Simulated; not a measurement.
# TiO3Ca2, HSE06: a self-consistent calculation at fixed positions

Program: an electronic-structure code (development build), plane waves with its own PAW datasets. The cell is a known structure type with other elements put in, at an estimated volume. It was generated, and needn't be a real material.

## Input

Lengths are in Å, energies in eV and positions fractional. Keys for the starting density, mixing and convergence are left out.

```yaml
crystal:
  lattice:
    - [2.452712, 2.312822, 0.0]
    - [2.452712, -2.312822, 0.0]
    - [1.558088, 0.0, -10.893177]
  atoms:
    - { symbol: Ti, position: [0.702, 0.702, 0.495], spin: 1.0 }
    - { symbol: O, position: [0.183, 0.183, 0.503] }
    - { symbol: O, position: [0.837, 0.837, 0.323] }
    - { symbol: Ca, position: [0.312, 0.312, 0.273] }
    - { symbol: Ca, position: [0.182, 0.182, 0.719] }
    - { symbol: O, position: [0.718, 0.718, 0.662] }
kpoints:
  mp_grid: { grid: [5, 5, 2], shift: [0, 0, 0] }
magnetization:
  spin_polarized: true
scf:
  occupations: { method: fermi_dirac, width: 0.0661 }
hamiltonian:
  pseudopotentials: { kind: paw }
  xc: hse06
basis:
  ecutwfc: 420
```

## Result

- Free energy: -7843.3831 eV per cell, -1307.2305 eV per atom (its zero depends on the PAW datasets)
- Energy extrapolated to zero smearing: -7843.3733 eV per cell
- Valence electrons: 50
- k-points at the start of the run: 18
- Spin: collinear
- Total spin moment of the cell: about 1.1 μB

Electrons near each atom are the smooth valence density's integral over a sphere (radii in Å: Ti 1.40, O 0.95, Ca 1.40). The spheres may overlap, only waves up to 11 Å⁻¹ are summed, and the values aren't ionic charges. The spin moments are the program's own, from other spheres that don't overlap.

| Atom | Electrons | Spin moment, μB |
|---|---|---|
| Ti 1 | 11.32 | 0.67 |
| O 2 | 5.65 | 0.03 |
| O 3 | 5.75 | -0.01 |
| Ca 4 | 8.48 | 0.00 |
| Ca 5 | 8.47 | 0.01 |
| O 6 | 5.77 | -0.02 |

Long-wave Fourier components of the smooth valence density, as its integral over the cell times exp(-iG·r), in electrons:

| h k l | d, Å | Re | Im |
|---|---|---|---|
| 0 0 1 | 10.893 | -26.1 | -0.59 |
| 0 0 2 | 5.447 | -5.15 | -0.90 |
| 0 0 3 | 3.631 | 3.40 | 1.47 |
| 0 1 0 | 3.349 | 1.50 | 0.82 |
| 1 0 0 | 3.349 | 1.50 | 0.82 |
| 0 1 1 | 3.293 | -0.63 | -3.67 |
| 1 0 1 | 3.293 | -0.63 | -3.67 |
| 0 1 -1 | 3.117 | -0.32 | -6.75 |
| 1 0 -1 | 3.117 | -0.32 | -6.75 |
| 0 1 2 | 2.986 | -1.55 | 8.93 |
| 1 0 2 | 2.986 | -1.55 | 8.93 |
| 0 1 -2 | 2.736 | -1.20 | 6.40 |
| 1 0 -2 | 2.736 | -1.20 | 6.40 |
| 0 0 4 | 2.723 | 15.3 | 0.64 |

This state isn't known to be the ground state. A hybrid can settle in a wrong state on a partly filled d or f shell, so these values are doubtful.
